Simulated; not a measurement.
# SrRh2Se4, PBE +U with spin-orbit coupling: a self-consistent calculation at fixed positions

Program: an electronic-structure code (development build), plane waves with its own PAW datasets. The cell is a known structure type with other elements put in, at an estimated volume. It was generated, and needn't be a real material.

## Input

Lengths are in Å, energies in eV and positions fractional. Keys for the starting density, mixing and convergence are left out.

```yaml
crystal:
  lattice:
    - [0.0, 3.879654, 0.0]
    - [6.679009, 0.0, 0.0]
    - [-3.114195, 1.939827, -5.760166]
  atoms:
    - { symbol: Sr, position: [0.0, 0.0, 0.0] }
    - { symbol: Rh, position: [0.266, 0.712, 0.468], spin: 1, spin_axis: [-0.456, 0.28404, -0.84344] }
    - { symbol: Rh, position: [0.734, 0.288, 0.532], spin: 1, spin_axis: [-0.456, 0.28404, -0.84344] }
    - { symbol: Se, position: [0.366, 0.981, 0.268] }
    - { symbol: Se, position: [0.634, 0.019, 0.732] }
    - { symbol: Se, position: [0.882, 0.455, 0.236] }
    - { symbol: Se, position: [0.118, 0.545, 0.764] }
kpoints:
  mp_grid: { grid: [5, 3, 3], shift: [0.5, 0.0, 0.0] }
magnetization:
  noncollinear: true
  spin_orbit: true
scf:
  occupations: { method: fermi_dirac }
hamiltonian:
  pseudopotentials: { kind: paw_fr }
  xc: pbe
  hubbard:
    projectors: all-electron-ortho-atomic
    sites: [{ species: Rh, l: d, u_eff: 2.21 }]
basis:
  ecutwfc: 420
```

## Result

- Free energy: -38230.9304 eV per cell, -5461.5615 eV per atom (its zero depends on the PAW datasets)
- Energy extrapolated to zero smearing: -38230.9100 eV per cell
- Valence electrons: 108
- k-points at the start of the run: 23
- Spin: spinor wavefunctions, with every site's spin moment under 0.01 μB

Electrons near each atom are the smooth valence density's integral over a sphere (radii in Å: Sr 1.40, Rh 1.40, Se 1.40). The spheres may overlap, only waves up to 11 Å⁻¹ are summed, and the values aren't ionic charges.

| Atom | Electrons |
|---|---|
| Sr 1 | 8.56 |
| Rh 2 | 16.12 |
| Rh 3 | 16.12 |
| Se 4 | 15.09 |
| Se 5 | 15.09 |
| Se 6 | 15.04 |
| Se 7 | 15.04 |

Eigenvalues of the Hubbard occupation matrices (spin and orbital together):

- Rh 2 4d: 0.58 0.58 0.59 0.59 0.97 0.97 0.98 0.98 0.98 0.98
- Rh 3 4d: 0.58 0.58 0.59 0.59 0.97 0.97 0.98 0.98 0.98 0.98

Long-wave Fourier components of the smooth valence density, as its integral over the cell times exp(-iG·r), in electrons:

| h k l | d, Å | Re | Im |
|---|---|---|---|
| 0 1 0 | 5.875 | 1.78 | 0.00 |
| 0 0 1 | 5.760 | -22.0 | 0.00 |
| 0 1 -1 | 5.679 | 7.82 | 0.00 |
| 1 0 0 | 3.677 | 5.01 | 0.00 |
| 1 0 1 | 3.677 | 5.01 | 0.00 |
| 0 1 1 | 3.386 | 7.03 | 0.00 |
| 1 1 0 | 3.354 | 3.01 | 0.00 |
| 1 -1 1 | 3.354 | 3.00 | 0.00 |
| 0 2 -1 | 3.337 | 9.00 | 0.00 |
| 0 1 -2 | 3.274 | 9.99 | 0.00 |
| 0 2 0 | 2.938 | 24.9 | 0.00 |
| 1 1 1 | 2.924 | -50.4 | 0.00 |
| 1 -1 0 | 2.924 | -50.4 | 0.00 |
| 0 0 2 | 2.880 | -18.0 | 0.00 |

This state isn't known to be the ground state.
